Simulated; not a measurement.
# Sn3Rh3Ho3, PBE: a self-consistent calculation at fixed positions

Program: an electronic-structure code (development build), plane waves with its own PAW datasets. The cell matches entry 7222596 of the Crystallography Open Database, at 1.003 times its volume per atom.

## Input

Lengths are in Å, energies in eV and positions fractional. Keys for the starting density, mixing and convergence are left out.

```yaml
crystal:
  lattice:
    - [3.7766, 6.541261, 0.0]
    - [-3.7766, 6.541261, 0.0]
    - [0.0, 0.0, 3.775098]
  atoms:
    - { symbol: Sn, position: [0.73784, 0.26216, 0.5] }
    - { symbol: Sn, position: [0.26216, 0.0, 0.5] }
    - { symbol: Sn, position: [0.0, 0.73784, 0.5] }
    - { symbol: Rh, position: [0.0, 0.0, 0.0] }
    - { symbol: Ho, position: [0.40395, 0.59605, 0.0] }
    - { symbol: Ho, position: [0.59605, 0.0, 0.0] }
    - { symbol: Ho, position: [0.0, 0.40395, 0.0] }
    - { symbol: Rh, position: [0.3333, 0.3334, 0.5] }
    - { symbol: Rh, position: [0.6667, 0.6666, 0.5] }
kpoints:
  mp_grid: { grid: [3, 3, 5], shift: [0.0, 0.0, 0.0] }
magnetization:
  spin_polarized: false
scf:
  occupations: { method: fermi_dirac }
  lower_state_search: "off"
hamiltonian:
  pseudopotentials: { kind: paw }
  xc: pbe
basis:
  ecutwfc: 420
```

## Result

- Free energy: -71239.3813 eV per cell, -7915.4868 eV per atom (its zero depends on the PAW datasets)
- Energy extrapolated to zero smearing: -71238.3594 eV per cell
- Valence electrons: 156
- k-points at the start of the run: 12
- Spin: not polarised

Electrons near each atom are the smooth valence density's integral over a sphere (radii in Å: Sn 1.40, Rh 1.40, Ho 1.40). The spheres may overlap, only waves up to 11 Å⁻¹ are summed, and the values aren't ionic charges.

| Atom | Electrons |
|---|---|
| Sn 1 | 12.40 |
| Sn 2 | 12.40 |
| Sn 3 | 12.40 |
| Rh 4 | 16.41 |
| Ho 5 | 19.02 |
| Ho 6 | 19.02 |
| Ho 7 | 19.02 |
| Rh 8 | 16.28 |
| Rh 9 | 16.28 |

Long-wave Fourier components of the smooth valence density, as its integral over the cell times exp(-iG·r), in electrons:

| h k l | d, Å | Re | Im |
|---|---|---|---|
| 0 1 0 | 6.541 | -1.80 | 0.00 |
| 1 0 0 | 6.541 | -1.79 | 0.00 |
| 1 1 0 | 6.541 | -1.79 | 0.00 |
| 1 2 0 | 3.777 | 6.77 | 11.4 |
| 1 -1 0 | 3.777 | 6.77 | 11.4 |
| 2 1 0 | 3.777 | 6.77 | -11.4 |
| 0 0 1 | 3.775 | 4.92 | 0.00 |
| 0 2 0 | 3.271 | 16.0 | 0.00 |
| 2 0 0 | 3.271 | 16.0 | 0.00 |
| 2 2 0 | 3.271 | 16.0 | 0.00 |
| 0 1 1 | 3.270 | 6.39 | 0.00 |
| 0 1 -1 | 3.270 | 6.39 | 0.00 |
| 1 0 1 | 3.270 | 6.37 | 0.00 |
| 1 0 -1 | 3.270 | 6.37 | 0.00 |

This state isn't known to be the ground state.
